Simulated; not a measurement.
# Se2CrCu, PBE: a self-consistent calculation at fixed positions

Program: an electronic-structure code (development build), plane waves with its own PAW datasets. The cell is strained, with displaced atoms. It was generated, and needn't be a real material.

## Input

Lengths are in Å, energies in eV and positions fractional. Keys for the starting density, mixing and convergence are left out.

```yaml
crystal:
  lattice:
    - [3.658679, -0.000894, 9.5e-05]
    - [-1.830114, 3.169569, -0.000167]
    - [-1.82943, 1.056577, 6.441189]
  atoms:
    - { symbol: Se, position: [0.979244, 0.951396, 0.015675] }
    - { symbol: Se, position: [0.127047, 0.891834, 0.390038] }
    - { symbol: Cr, position: [0.759182, 0.284148, 0.226478] }
    - { symbol: Cu, position: [0.269374, 0.730437, 0.772967] }
kpoints:
  mp_grid: { grid: [6, 6, 3], shift: [0.0, 0.0, 0.0] }
magnetization:
  spin_polarized: false
scf:
  occupations: { method: tetrahedron }
  lower_state_search: "off"
hamiltonian:
  pseudopotentials: { kind: paw }
  xc: pbe
basis:
  ecutwfc: 420
```

## Result

- Free energy: -20939.7373 eV per cell, -5234.9343 eV per atom (its zero depends on the PAW datasets)
- Valence electrons: 65
- k-points at the start of the run: 56
- Spin: not polarised

Electrons near each atom are the smooth valence density's integral over a sphere (radii in Å: Se 1.40, Cr 1.40, Cu 1.40). The spheres may overlap, only waves up to 11 Å⁻¹ are summed, and the values aren't ionic charges.

| Atom | Electrons |
|---|---|
| Se 1 | 15.33 |
| Se 2 | 15.43 |
| Cr 3 | 13.79 |
| Cu 4 | 18.30 |

Long-wave Fourier components of the smooth valence density, as its integral over the cell times exp(-iG·r), in electrons:

| h k l | d, Å | Re | Im |
|---|---|---|---|
| 0 0 1 | 6.441 | 7.63 | -5.57 |
| 0 0 2 | 3.221 | -10.5 | 10.3 |
| 1 -1 -1 | 3.127 | 19.0 | 13.4 |
| 0 1 0 | 3.127 | 15.4 | 15.6 |
| 1 0 0 | 3.126 | 17.6 | -11.5 |
| 1 -1 0 | 3.011 | -11.8 | -10.7 |
| 0 1 1 | 3.011 | -15.5 | -7.43 |
| 1 0 -1 | 3.010 | -14.1 | 14.9 |
| 0 1 -1 | 2.650 | 20.4 | 4.57 |
| 1 -1 -2 | 2.650 | 22.6 | -3.12 |
| 1 0 1 | 2.649 | 21.8 | -1.48 |
| 1 -1 1 | 2.451 | -4.98 | -0.39 |
| 0 1 2 | 2.450 | 2.11 | 4.36 |
| 1 0 -2 | 2.450 | -1.46 | 0.75 |

This state isn't known to be the ground state.
